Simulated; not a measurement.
# Li, PBE: a self-consistent calculation at fixed positions

Program: an electronic-structure code (development build), plane waves with its own PAW datasets. The system is an isolated atom, molecule or cluster in a periodic box.

## Input

Lengths are in Å, energies in eV and positions fractional. Keys for the starting density, mixing and convergence are left out.

```yaml
crystal:
  lattice:
    - [7.232845, 0.0, 0.0]
    - [0.0, 7.332322, 0.0]
    - [0.0, 0.0, 7.882994]
  atoms:
    - { symbol: Li, position: [0.5, 0.5, 0.5], spin: -0.31 }
kpoints:
  mp_grid: { grid: [1, 1, 1], shift: [0.0, 0.0, 0.0] }
magnetization:
  spin_polarized: true
scf:
  occupations: { method: gaussian, width: 0.1824 }
hamiltonian:
  pseudopotentials: { kind: paw }
  xc: pbe
basis:
  ecutwfc: 420
```

## Result

- Free energy: -203.2774 eV per cell, -203.2774 eV per atom (its zero depends on the PAW datasets)
- Energy extrapolated to zero smearing: -203.2774 eV per cell
- Valence electrons: 3
- k-points at the start of the run: 1
- Spin: collinear
- Total spin moment of the cell: about -1.0 μB

Electrons near each atom are the smooth valence density's integral over a sphere (radii in Å: Li 1.40). The spheres may overlap, only waves up to 11 Å⁻¹ are summed, and the values aren't ionic charges. The spin moments are the program's own, from other spheres that don't overlap.

| Atom | Electrons | Spin moment, μB |
|---|---|---|
| Li 1 | 2.19 | -0.87 |

Long-wave Fourier components of the smooth valence density, as its integral over the cell times exp(-iG·r), in electrons:

| h k l | d, Å | Re | Im |
|---|---|---|---|
| 0 0 1 | 7.883 | -2.53 | 0.00 |
| 0 1 0 | 7.332 | -2.46 | 0.00 |
| 1 0 0 | 7.233 | -2.45 | 0.00 |
| 0 1 1 | 5.369 | 2.22 | 0.00 |
| 0 1 -1 | 5.369 | 2.22 | 0.00 |
| 1 0 1 | 5.329 | 2.22 | 0.00 |
| 1 0 -1 | 5.329 | 2.22 | 0.00 |
| 1 1 0 | 5.149 | 2.18 | 0.00 |
| 1 -1 0 | 5.149 | 2.18 | 0.00 |
| 1 1 1 | 4.311 | -2.04 | 0.00 |
| 1 1 -1 | 4.311 | -2.04 | 0.00 |
| 1 -1 1 | 4.311 | -2.04 | 0.00 |
| 1 -1 -1 | 4.311 | -2.04 | 0.00 |
| 0 0 2 | 3.942 | 1.99 | 0.00 |

This state isn't known to be the ground state.
